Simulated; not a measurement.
# H2Lu, r2SCAN: a self-consistent calculation at fixed positions

Program: an electronic-structure code (development build), plane waves with its own PAW datasets. The cell is a crystal's, with a point defect. It was generated, and needn't be a real material.

## Input

Lengths are in Å, energies in eV and positions fractional. Keys for the starting density, mixing and convergence are left out.

```yaml
crystal:
  lattice:
    - [0.004026, 2.634279, 2.510934]
    - [2.529812, 0.006027, 2.508933]
    - [2.511707, 2.614173, 0.024132]
  atoms:
    - { symbol: H, position: [0.00441, 0.934418, 0.025343] }
    - { symbol: Lu, position: [0.250334, 0.319853, 0.218968] }
    - { symbol: H, position: [0.758644, 0.769859, 0.748786] }
kpoints:
  mp_grid: { grid: [6, 6, 6], shift: [0.0, 0.0, 0.5] }
magnetization:
  spin_polarized: false
scf:
  occupations: { method: fermi_dirac, width: 0.1081 }
  lower_state_search: "off"
hamiltonian:
  pseudopotentials: { kind: paw }
  xc: r2scan
basis:
  ecutwfc: 500
```

## Result

- Free energy: -14776.4262 eV per cell, -4925.4754 eV per atom (its zero depends on the PAW datasets)
- Energy extrapolated to zero smearing: -14776.3925 eV per cell
- Valence electrons: 27
- k-points at the start of the run: 108
- Spin: not polarised

Electrons near each atom are the smooth valence density's integral over a sphere (radii in Å: H 0.66, Lu 1.40). The spheres may overlap, only waves up to 11 Å⁻¹ are summed, and the values aren't ionic charges.

| Atom | Electrons |
|---|---|
| H 1 | 0.74 |
| Lu 2 | 22.90 |
| H 3 | 0.60 |

Long-wave Fourier components of the smooth valence density, as its integral over the cell times exp(-iG·r), in electrons:

| h k l | d, Å | Re | Im |
|---|---|---|---|
| 1 1 1 | 2.951 | 4.74 | 16.0 |
| 1 0 0 | 2.944 | 0.71 | -16.3 |
| 0 1 0 | 2.942 | -6.49 | -14.3 |
| 0 0 1 | 2.914 | 3.97 | -16.0 |
| 1 0 1 | 2.621 | -15.4 | -3.11 |
| 0 1 1 | 2.519 | -14.8 | 3.93 |
| 1 1 0 | 2.498 | -13.7 | 6.83 |
| 1 -1 0 | 1.821 | 11.0 | 4.61 |
| 2 1 1 | 1.817 | 11.8 | -2.78 |
| 1 1 2 | 1.811 | 12.1 | -0.61 |
| 0 1 -1 | 1.799 | 9.73 | -6.41 |
| 1 2 1 | 1.781 | 9.24 | -6.81 |
| 1 0 -1 | 1.766 | 11.5 | -2.11 |
| 2 0 1 | 1.573 | -1.47 | 8.77 |

This state isn't known to be the ground state.
